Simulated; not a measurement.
# Te2Hf2, a composed functional: a self-consistent calculation at fixed positions

Program: an electronic-structure code (development build), plane waves with its own PAW datasets. The system is an isolated atom, molecule or cluster in a periodic box.

## Input

Lengths are in Å, energies in eV and positions fractional. Keys for the starting density, mixing and convergence are left out.

```yaml
crystal:
  lattice:
    - [17.529484, 0.0, 0.0]
    - [0.0, 14.590036, 0.0]
    - [0.0, 0.0, 13.746796]
  atoms:
    - { symbol: Te, position: [0.493133297, 0.589462011, 0.479679992] }
    - { symbol: Hf, position: [0.509422886, 0.409535915, 0.524802938] }
    - { symbol: Hf, position: [0.340862511, 0.590464085, 0.434657185] }
    - { symbol: Te, position: [0.659137489, 0.444645142, 0.565342815] }
kpoints:
  mp_grid: { grid: [1, 1, 1], shift: [0.0, 0.0, 0.0] }
magnetization:
  spin_polarized: false
scf:
  occupations: { method: fermi_dirac }
  lower_state_search: "off"
hamiltonian:
  pseudopotentials: { kind: paw }
  xc:
    exchange: { pbe: { weight: 1.0, kappa: 0.877, mu: 0.1175 } }
    correlation: pbe
basis:
  ecutwfc: 420
```

## Result

- Free energy: -44914.6724 eV per cell, -11228.6681 eV per atom (its zero depends on the PAW datasets)
- Energy extrapolated to zero smearing: -44914.4889 eV per cell
- Valence electrons: 84
- k-points at the start of the run: 1
- Spin: not polarised

Electrons near each atom are the smooth valence density's integral over a sphere (radii in Å: Te 1.40, Hf 1.40). The spheres may overlap, only waves up to 11 Å⁻¹ are summed, and the values aren't ionic charges.

| Atom | Electrons |
|---|---|
| Te 1 | 14.19 |
| Hf 2 | 23.76 |
| Hf 3 | 23.66 |
| Te 4 | 14.05 |

Long-wave Fourier components of the smooth valence density, as its integral over the cell times exp(-iG·r), in electrons:

| h k l | d, Å | Re | Im |
|---|---|---|---|
| 1 0 0 | 17.529 | -63.6 | -7.13 |
| 0 1 0 | 14.590 | -70.7 | 2.97 |
| 0 0 1 | 13.747 | -77.8 | -1.83 |
| 1 1 0 | 11.214 | 70.1 | 5.43 |
| 1 -1 0 | 11.214 | 36.3 | 3.96 |
| 1 0 1 | 10.817 | 45.8 | 6.56 |
| 1 0 -1 | 10.817 | 73.4 | 6.27 |
| 0 1 1 | 10.005 | 75.9 | -1.37 |
| 0 1 -1 | 10.005 | 55.1 | -3.27 |
| 2 0 0 | 8.765 | 22.7 | 6.88 |
| 1 1 1 | 8.690 | -60.2 | -7.63 |
| 1 1 -1 | 8.690 | -69.9 | -2.88 |
| 1 -1 1 | 8.690 | -16.0 | -0.49 |
| 1 -1 -1 | 8.690 | -53.5 | -5.98 |

This state isn't known to be the ground state.
